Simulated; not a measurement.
# Tl2Cd2I2S4, PBE: a self-consistent calculation at fixed positions

Program: an electronic-structure code (development build), plane waves with its own PAW datasets. The cell is a known structure type with other elements put in, at an estimated volume. It was generated, and needn't be a real material.

## Input

Lengths are in Å, energies in eV and positions fractional. Keys for the starting density, mixing and convergence are left out.

```yaml
crystal:
  lattice:
    - [0.0, 4.06978, 0.0]
    - [6.630382, -2.03489, 0.0]
    - [0.151986, 0.0, -9.894652]
  atoms:
    - { symbol: Tl, position: [0.28679, 0.57358, 0.31286] }
    - { symbol: Tl, position: [0.71321, 0.42642, 0.68714] }
    - { symbol: Cd, position: [0.0, 0.0, 0.5] }
    - { symbol: Cd, position: [0.0, 0.0, 0.0] }
    - { symbol: I, position: [0.36088, 0.72176, 0.9234] }
    - { symbol: I, position: [0.63912, 0.27824, 0.0766] }
    - { symbol: S, position: [0.92128, 0.84256, 0.25835] }
    - { symbol: S, position: [0.07872, 0.15744, 0.74165] }
    - { symbol: S, position: [0.35803, 0.71606, 0.55798] }
    - { symbol: S, position: [0.64197, 0.28394, 0.44202] }
kpoints:
  mp_grid: { grid: [5, 3, 2], shift: [0.5, 0.5, 0.0] }
magnetization:
  spin_polarized: false
scf:
  occupations: { method: fermi_dirac }
  lower_state_search: "off"
hamiltonian:
  pseudopotentials: { kind: paw }
  xc: pbe
basis:
  ecutwfc: 420
```

## Result

- Free energy: -58032.7408 eV per cell, -5803.2741 eV per atom (its zero depends on the PAW datasets)
- Energy extrapolated to zero smearing: -58032.6698 eV per cell
- Valence electrons: 124
- k-points at the start of the run: 16
- Spin: not polarised

Electrons near each atom are the smooth valence density's integral over a sphere (radii in Å: Tl 1.40, Cd 1.40, I 1.40, S 1.32). The spheres may overlap, only waves up to 11 Å⁻¹ are summed, and the values aren't ionic charges.

| Atom | Electrons |
|---|---|
| Tl 1 | 11.13 |
| Tl 2 | 11.13 |
| Cd 3 | 18.60 |
| Cd 4 | 18.69 |
| I 5 | 15.11 |
| I 6 | 15.11 |
| S 7 | 5.17 |
| S 8 | 5.17 |
| S 9 | 5.17 |
| S 10 | 5.17 |

Long-wave Fourier components of the smooth valence density, as its integral over the cell times exp(-iG·r), in electrons:

| h k l | d, Å | Re | Im |
|---|---|---|---|
| 0 0 1 | 9.895 | 8.17 | 0.00 |
| 0 1 0 | 6.630 | 14.5 | 0.00 |
| 0 1 1 | 5.547 | 4.48 | 0.00 |
| 0 1 -1 | 5.469 | 4.16 | 0.00 |
| 0 0 2 | 4.947 | 33.4 | 0.00 |
| 0 1 2 | 3.994 | 13.2 | 0.00 |
| 0 1 -2 | 3.936 | 55.3 | 0.00 |
| 1 0 0 | 3.891 | 13.1 | 0.00 |
| 1 -1 0 | 3.891 | 13.1 | 0.00 |
| 1 0 1 | 3.626 | -9.35 | 0.00 |
| 1 -1 -1 | 3.626 | -9.35 | 0.00 |
| 1 0 -1 | 3.615 | -6.96 | 0.00 |
| 1 -1 1 | 3.615 | -6.96 | 0.00 |
| 0 2 0 | 3.315 | 9.05 | 0.00 |

This state isn't known to be the ground state.
